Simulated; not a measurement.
# Fe6Si2, PBE: a self-consistent calculation at fixed positions

Program: an electronic-structure code (development build), plane waves with its own PAW datasets. The cell is a known structure type with other elements put in, then strained and with its atoms displaced. It was generated, and needn't be a real material.

## Input

Lengths are in Å, energies in eV and positions fractional. Keys for the starting density, mixing and convergence are left out.

```yaml
crystal:
  lattice:
    - [5.10444, 0.010318, -0.003448]
    - [-2.543284, 4.428608, 0.003558]
    - [-0.002817, 0.00173, 4.170716]
  atoms:
    - { symbol: Fe, position: [0.798428, 0.659872, 0.257083] }
    - { symbol: Fe, position: [0.193281, 0.880245, 0.760965] }
    - { symbol: Fe, position: [0.254091, 0.113589, 0.278476] }
    - { symbol: Fe, position: [0.198248, 0.386358, 0.745549] }
    - { symbol: Fe, position: [0.784509, 0.059355, 0.258785] }
    - { symbol: Fe, position: [0.759595, 0.875009, 0.767345] }
    - { symbol: Si, position: [0.337366, 0.625824, 0.191125] }
    - { symbol: Si, position: [0.625295, 0.32643, 0.754718] }
kpoints:
  mp_grid: { grid: [4, 4, 4], shift: [0.0, 0.0, 0.0] }
magnetization:
  spin_polarized: false
scf:
  occupations: { method: fermi_dirac }
  lower_state_search: "off"
hamiltonian:
  pseudopotentials: { kind: paw }
  xc: pbe
basis:
  ecutwfc: 420
```

## Result

- Free energy: -28152.5696 eV per cell, -3519.0712 eV per atom (its zero depends on the PAW datasets)
- Energy extrapolated to zero smearing: -28152.3110 eV per cell
- Valence electrons: 104
- k-points at the start of the run: 36
- Spin: not polarised

Electrons near each atom are the smooth valence density's integral over a sphere (radii in Å: Fe 1.40, Si 1.40). The spheres may overlap, only waves up to 11 Å⁻¹ are summed, and the values aren't ionic charges.

| Atom | Electrons |
|---|---|
| Fe 1 | 16.40 |
| Fe 2 | 16.25 |
| Fe 3 | 16.22 |
| Fe 4 | 16.19 |
| Fe 5 | 16.43 |
| Fe 6 | 16.38 |
| Si 7 | 3.95 |
| Si 8 | 3.66 |

Long-wave Fourier components of the smooth valence density, as its integral over the cell times exp(-iG·r), in electrons:

| h k l | d, Å | Re | Im |
|---|---|---|---|
| 0 1 0 | 4.434 | 22.3 | 7.23 |
| 1 0 0 | 4.432 | 13.8 | 0.22 |
| 1 -1 0 | 4.416 | 24.2 | 1.65 |
| 0 0 1 | 4.171 | -0.86 | 0.30 |
| 0 1 1 | 3.039 | -9.02 | -2.09 |
| 1 0 -1 | 3.038 | -19.8 | -1.11 |
| 0 1 -1 | 3.037 | 8.03 | 8.21 |
| 1 0 1 | 3.036 | 19.4 | 3.92 |
| 1 -1 -1 | 3.035 | 10.6 | 6.02 |
| 1 -1 1 | 3.030 | -12.9 | -2.91 |
| 1 1 0 | 2.562 | -16.6 | 7.03 |
| 1 -2 0 | 2.553 | -12.4 | -4.00 |
| 2 -1 0 | 2.552 | -14.2 | 6.27 |
| 0 2 0 | 2.217 | 6.07 | 3.79 |

This state isn't known to be the ground state.
